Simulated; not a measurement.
# Dy3Ru9B6, PBE: a self-consistent calculation at fixed positions

Program: an electronic-structure code (development build), plane waves with its own PAW datasets. The cell is a slab in vacuum. It was generated, and needn't be a real material.

## Input

Lengths are in Å, energies in eV and positions fractional. Keys for the starting density, mixing and convergence are left out.

```yaml
crystal:
  lattice:
    - [6.333449, 0.0, 0.0]
    - [-0.976485, -6.204814, 0.0]
    - [0.0, 0.0, 15.622106]
  atoms:
    - { symbol: Dy, position: [0.784351, 0.791416, 0.092927] }
    - { symbol: Dy, position: [0.516299, 0.51503, 0.221941] }
    - { symbol: Dy, position: [0.246347, 0.275421, 0.377001] }
    - { symbol: Ru, position: [0.287051, 0.782108, 0.082634] }
    - { symbol: Ru, position: [0.99365, 0.494462, 0.211788] }
    - { symbol: Ru, position: [0.746075, 0.245506, 0.36373] }
    - { symbol: Ru, position: [0.462709, 0.448102, 0.038942] }
    - { symbol: Ru, position: [0.152298, 0.16983, 0.171684] }
    - { symbol: Ru, position: [0.867028, 0.879934, 0.292288] }
    - { symbol: Ru, position: [0.777392, 0.312588, 0.086621] }
    - { symbol: Ru, position: [0.518903, 0.035304, 0.216137] }
    - { symbol: Ru, position: [0.242074, 0.767, 0.358439] }
    - { symbol: B, position: [0.117352, 0.473667, 0.097607] }
    - { symbol: B, position: [0.838205, 0.199994, 0.224021] }
    - { symbol: B, position: [0.587781, 0.915536, 0.354445] }
    - { symbol: B, position: [0.45179, 0.149728, 0.099047] }
    - { symbol: B, position: [0.222112, 0.847392, 0.216428] }
    - { symbol: B, position: [0.908975, 0.558364, 0.355424] }
kpoints:
  mp_grid: { grid: [3, 3, 1], shift: [0.0, 0.0, 0.0] }
magnetization:
  spin_polarized: false
scf:
  occupations: { method: fermi_dirac }
  lower_state_search: "off"
hamiltonian:
  pseudopotentials: { kind: paw }
  xc: pbe
basis:
  ecutwfc: 420
```

## Result

- Free energy: -85642.1170 eV per cell, -4757.8954 eV per atom (its zero depends on the PAW datasets)
- Energy extrapolated to zero smearing: -85640.7772 eV per cell
- Valence electrons: 222
- k-points at the start of the run: 5
- Spin: not polarised

Electrons near each atom are the smooth valence density's integral over a sphere (radii in Å: Dy 1.40, Ru 1.40, B 1.15). The spheres may overlap, only waves up to 11 Å⁻¹ are summed, and the values aren't ionic charges.

| Atom | Electrons |
|---|---|
| Dy 1 | 17.92 |
| Dy 2 | 17.99 |
| Dy 3 | 17.82 |
| Ru 4 | 15.20 |
| Ru 5 | 15.69 |
| Ru 6 | 15.20 |
| Ru 7 | 15.25 |
| Ru 8 | 15.38 |
| Ru 9 | 15.23 |
| Ru 10 | 15.36 |
| Ru 11 | 15.56 |
| Ru 12 | 15.03 |
| B 13 | 3.11 |
| B 14 | 3.22 |
| B 15 | 2.78 |
| B 16 | 3.08 |
| B 17 | 2.91 |
| B 18 | 2.68 |

Long-wave Fourier components of the smooth valence density, as its integral over the cell times exp(-iG·r), in electrons:

| h k l | d, Å | Re | Im |
|---|---|---|---|
| 0 0 1 | 15.622 | 40.5 | -161 |
| 0 0 2 | 7.811 | -39.5 | -28.1 |
| 1 0 0 | 6.256 | -8.68 | -0.46 |
| 0 1 0 | 6.205 | -12.0 | -9.24 |
| 1 0 1 | 5.808 | -11.8 | 12.3 |
| 1 0 -1 | 5.808 | -13.5 | 11.0 |
| 0 1 1 | 5.767 | -20.4 | 13.5 |
| 0 1 -1 | 5.767 | -6.83 | 8.09 |
| 0 0 3 | 5.207 | 12.2 | -34.2 |
| 1 0 2 | 4.883 | 4.68 | 3.84 |
| 1 0 -2 | 4.883 | -20.9 | -10.5 |
| 0 1 2 | 4.859 | 1.19 | 10.9 |
| 0 1 -2 | 4.859 | -19.6 | -7.56 |
| 1 -1 0 | 4.794 | 2.28 | -1.08 |

This state isn't known to be the ground state.
